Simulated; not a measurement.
# NdS2Rb, r2SCAN: a self-consistent calculation at fixed positions

Program: an electronic-structure code (development build), plane waves with its own PAW datasets. The cell is a known structure type with other elements put in, at an estimated volume. It was generated, and needn't be a real material.

## Input

Lengths are in Å, energies in eV and positions fractional. Keys for the starting density, mixing and convergence are left out.

```yaml
crystal:
  lattice:
    - [2.076721, 3.596983, 0.0]
    - [-2.076721, 3.596983, 0.0]
    - [-2.076721, 1.198991, 7.761919]
  atoms:
    - { symbol: Nd, position: [0.5, 0.0, 0.5] }
    - { symbol: S, position: [0.2315, 0.537, 0.6945] }
    - { symbol: S, position: [0.7685, 0.463, 0.3055] }
    - { symbol: Rb, position: [0.0, 0.0, 0.0] }
kpoints:
  mp_grid: { grid: [5, 5, 3], shift: [0.0, 0.5, 0.5] }
magnetization:
  spin_polarized: false
scf:
  occupations: { method: fermi_dirac }
  lower_state_search: standard
hamiltonian:
  pseudopotentials: { kind: paw }
  xc: r2scan
basis:
  ecutwfc: 500
```

## Result

- Free energy: -12440.3877 eV per cell, -3110.0969 eV per atom (its zero depends on the PAW datasets)
- Energy extrapolated to zero smearing: -12440.2081 eV per cell
- Valence electrons: 35
- k-points at the start of the run: 24
- Spin: not polarised

Electrons near each atom are the smooth valence density's integral over a sphere (radii in Å: Nd 1.40, S 1.32, Rb 1.40). The spheres may overlap, only waves up to 11 Å⁻¹ are summed, and the values aren't ionic charges.

| Atom | Electrons |
|---|---|
| Nd 1 | 11.45 |
| S 2 | 5.38 |
| S 3 | 5.38 |
| Rb 4 | 7.47 |

Long-wave Fourier components of the smooth valence density, as its integral over the cell times exp(-iG·r), in electrons:

| h k l | d, Å | Re | Im |
|---|---|---|---|
| 0 0 1 | 7.762 | -8.13 | 0.00 |
| 0 0 2 | 3.881 | 8.01 | 0.00 |
| 0 1 1 | 3.555 | -1.93 | 0.00 |
| 1 1 0 | 3.555 | -1.93 | 0.00 |
| 1 0 0 | 3.555 | -1.93 | 0.00 |
| 1 1 1 | 3.437 | 6.00 | 0.00 |
| 0 1 0 | 3.437 | 6.00 | 0.00 |
| 1 0 -1 | 3.437 | 6.00 | 0.00 |
| 0 1 2 | 3.060 | 16.0 | 0.00 |
| 1 0 1 | 3.060 | 16.0 | 0.00 |
| 1 1 -1 | 3.060 | 16.0 | 0.00 |
| 1 0 -2 | 2.847 | 0.45 | 0.00 |
| 1 1 2 | 2.847 | 0.45 | 0.00 |
| 0 1 -1 | 2.847 | 0.45 | 0.00 |

This state isn't known to be the ground state.
